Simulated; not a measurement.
# Ni5Er, r2SCAN: a self-consistent calculation at fixed positions

Program: an electronic-structure code (development build), plane waves with its own PAW datasets. The cell is a known structure type with other elements put in, then strained and with its atoms displaced. It was generated, and needn't be a real material.

## Input

Lengths are in Å, energies in eV and positions fractional. Keys for the starting density, mixing and convergence are left out.

```yaml
crystal:
  lattice:
    - [2.368411, 4.117337, 0.000372]
    - [-2.35715, 4.110835, 0.042397]
    - [-0.033577, 0.019729, 3.775406]
  atoms:
    - { symbol: Ni, position: [0.334326, 0.348196, 0.999839] }
    - { symbol: Ni, position: [0.706299, 0.632831, 0.005525] }
    - { symbol: Er, position: [0.957875, 0.95913, 0.955862] }
    - { symbol: Ni, position: [0.521456, 0.497096, 0.493667] }
    - { symbol: Ni, position: [0.510601, 0.045547, 0.531371] }
    - { symbol: Ni, position: [0.025163, 0.549503, 0.472238] }
kpoints:
  mp_grid: { grid: [5, 5, 5], shift: [0.0, 0.0, 0.5] }
magnetization:
  spin_polarized: false
scf:
  occupations: { method: fermi_dirac, width: 0.0649 }
  lower_state_search: standard
hamiltonian:
  pseudopotentials: { kind: paw }
  xc: r2scan
basis:
  ecutwfc: 500
```

## Result

- Free energy: -41322.2677 eV per cell, -6887.0446 eV per atom (its zero depends on the PAW datasets)
- Energy extrapolated to zero smearing: -41322.1131 eV per cell
- Valence electrons: 112
- k-points at the start of the run: 63
- Spin: not polarised

Electrons near each atom are the smooth valence density's integral over a sphere (radii in Å: Ni 1.38, Er 1.40). The spheres may overlap, only waves up to 11 Å⁻¹ are summed, and the values aren't ionic charges.

| Atom | Electrons |
|---|---|
| Ni 1 | 18.38 |
| Ni 2 | 18.22 |
| Er 3 | 20.41 |
| Ni 4 | 18.28 |
| Ni 5 | 18.32 |
| Ni 6 | 18.41 |

Long-wave Fourier components of the smooth valence density, as its integral over the cell times exp(-iG·r), in electrons:

| h k l | d, Å | Re | Im |
|---|---|---|---|
| 1 1 0 | 4.114 | -12.5 | 20.1 |
| 1 0 0 | 4.103 | -10.8 | 6.74 |
| 0 1 0 | 4.092 | -17.9 | 3.34 |
| 0 0 1 | 3.775 | 1.51 | 3.78 |
| 0 1 1 | 2.804 | 10.3 | 11.5 |
| 1 1 1 | 2.796 | 7.51 | 1.31 |
| 1 0 -1 | 2.792 | 16.7 | 4.74 |
| 1 1 -1 | 2.767 | 11.8 | -3.92 |
| 1 0 1 | 2.764 | 14.6 | 3.62 |
| 0 1 -1 | 2.747 | 8.57 | -6.75 |
| 2 1 0 | 2.375 | 21.5 | 9.02 |
| 1 2 0 | 2.369 | 19.0 | 8.18 |
| 1 -1 0 | 2.362 | 22.9 | -10.4 |
| 2 2 0 | 2.057 | 18.4 | -7.34 |

This state isn't known to be the ground state.
